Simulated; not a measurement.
# VPt3, a composed functional: a self-consistent calculation at fixed positions

Program: an electronic-structure code (development build), plane waves with its own PAW datasets. The cell matches entry 1522417 of the Crystallography Open Database, at 0.971 times its volume per atom.

## Input

Lengths are in Å, energies in eV and positions fractional. Keys for the starting density, mixing and convergence are left out.

```yaml
crystal:
  lattice:
    - [3.8321547, 0.0, 0.0]
    - [0.0, 3.8321547, 0.0]
    - [0.0, 0.0, 3.8321547]
  atoms:
    - { symbol: V, position: [0.0, 0.0, 0.0] }
    - { symbol: Pt, position: [0.0, 0.5, 0.5] }
    - { symbol: Pt, position: [0.5, 0.0, 0.5] }
    - { symbol: Pt, position: [0.5, 0.5, 0.0] }
kpoints:
  mp_grid: { grid: [5, 5, 5], shift: [0.0, 0.0, 0.0] }
magnetization:
  spin_polarized: false
scf:
  occupations: { method: fermi_dirac, width: 0.0475 }
  lower_state_search: "off"
hamiltonian:
  pseudopotentials: { kind: paw }
  xc: { exchange: { slater: 0.84, rpw86: 0.16 }, correlation: lyp }
basis:
  ecutwfc: 420
```

## Result

- Free energy: -39487.5621 eV per cell, -9871.8905 eV per atom (its zero depends on the PAW datasets)
- Energy extrapolated to zero smearing: -39487.5305 eV per cell
- Valence electrons: 67
- k-points at the start of the run: 10
- Spin: not polarised

Electrons near each atom are the smooth valence density's integral over a sphere (radii in Å: V 1.40, Pt 1.40). The spheres may overlap, only waves up to 11 Å⁻¹ are summed, and the values aren't ionic charges.

| Atom | Electrons |
|---|---|
| V 1 | 12.41 |
| Pt 2 | 17.28 |
| Pt 3 | 17.28 |
| Pt 4 | 17.28 |

Long-wave Fourier components of the smooth valence density, as its integral over the cell times exp(-iG·r), in electrons:

| h k l | d, Å | Re | Im |
|---|---|---|---|
| 0 0 1 | 3.832 | -3.35 | 0.00 |
| 0 1 0 | 3.832 | -3.35 | 0.00 |
| 1 0 0 | 3.832 | -3.35 | 0.00 |
| 0 1 1 | 2.710 | -2.10 | 0.00 |
| 0 1 -1 | 2.710 | -2.10 | 0.00 |
| 1 0 1 | 2.710 | -2.10 | 0.00 |
| 1 0 -1 | 2.710 | -2.10 | 0.00 |
| 1 1 0 | 2.710 | -2.10 | 0.00 |
| 1 -1 0 | 2.710 | -2.10 | 0.00 |
| 1 1 1 | 2.212 | 28.7 | 0.00 |
| 1 1 -1 | 2.212 | 28.7 | 0.00 |
| 1 -1 1 | 2.212 | 28.7 | 0.00 |
| 1 -1 -1 | 2.212 | 28.7 | 0.00 |
| 0 0 2 | 1.916 | 22.9 | 0.00 |

This state isn't known to be the ground state.
